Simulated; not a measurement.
# Er2S3Tl2, r2SCAN: a self-consistent calculation at fixed positions

Program: an electronic-structure code (development build), plane waves with its own PAW datasets. The cell is a crystal's, with a point defect. It was generated, and needn't be a real material.

## Input

Lengths are in Å, energies in eV and positions fractional. Keys for the starting density, mixing and convergence are left out.

```yaml
crystal:
  lattice:
    - [6.03874, 3.57287, -0.07748]
    - [-1.946744, 3.45826, -0.026956]
    - [1.965208, 1.104634, 7.705232]
  atoms:
    - { symbol: Er, position: [0.986088, 0.017217, 0.002516] }
    - { symbol: Er, position: [0.521212, 0.47584, 0.978897] }
    - { symbol: S, position: [0.24038, 0.474083, 0.794771] }
    - { symbol: S, position: [0.228684, 0.000304, 0.216091] }
    - { symbol: S, position: [0.758424, 0.502208, 0.186616] }
    - { symbol: Tl, position: [0.984488, 0.405307, 0.50034] }
    - { symbol: Tl, position: [0.488055, 0.038451, 0.490018] }
kpoints:
  mp_grid: { grid: [3, 5, 3], shift: [0.0, 0.0, 0.5] }
magnetization:
  spin_polarized: false
scf:
  occupations: { method: fermi_dirac, width: 0.0167 }
  lower_state_search: standard
hamiltonian:
  pseudopotentials: { kind: paw }
  xc: r2scan
basis:
  ecutwfc: 500
```

## Result

- Free energy: -49835.9296 eV per cell, -7119.4185 eV per atom (its zero depends on the PAW datasets)
- Energy extrapolated to zero smearing: -49835.8896 eV per cell
- Valence electrons: 88
- k-points at the start of the run: 23
- Spin: not polarised

Electrons near each atom are the smooth valence density's integral over a sphere (radii in Å: Er 1.40, S 1.32, Tl 1.40). The spheres may overlap, only waves up to 11 Å⁻¹ are summed, and the values aren't ionic charges.

| Atom | Electrons |
|---|---|
| Er 1 | 19.94 |
| Er 2 | 19.89 |
| S 3 | 5.32 |
| S 4 | 5.26 |
| S 5 | 5.39 |
| Tl 6 | 11.14 |
| Tl 7 | 11.14 |

Long-wave Fourier components of the smooth valence density, as its integral over the cell times exp(-iG·r), in electrons:

| h k l | d, Å | Re | Im |
|---|---|---|---|
| 0 0 1 | 7.729 | 21.9 | -3.49 |
| 1 0 0 | 6.754 | 1.39 | -0.64 |
| 1 0 1 | 5.944 | 4.93 | 0.71 |
| 1 0 -1 | 4.517 | -3.12 | 5.68 |
| 0 1 0 | 3.967 | -2.54 | -12.0 |
| 0 0 2 | 3.865 | 40.6 | 2.46 |
| 1 0 2 | 3.830 | 2.74 | 1.63 |
| 0 1 -1 | 3.548 | -3.30 | 8.44 |
| 0 1 1 | 3.511 | -1.75 | -4.11 |
| 1 1 0 | 3.458 | 17.1 | -7.12 |
| 2 0 1 | 3.456 | 12.5 | -0.02 |
| 1 -1 0 | 3.385 | 16.6 | -3.25 |
| 2 0 0 | 3.377 | 36.1 | 0.40 |
| 1 1 1 | 3.317 | 35.1 | 3.88 |

This state isn't known to be the ground state.
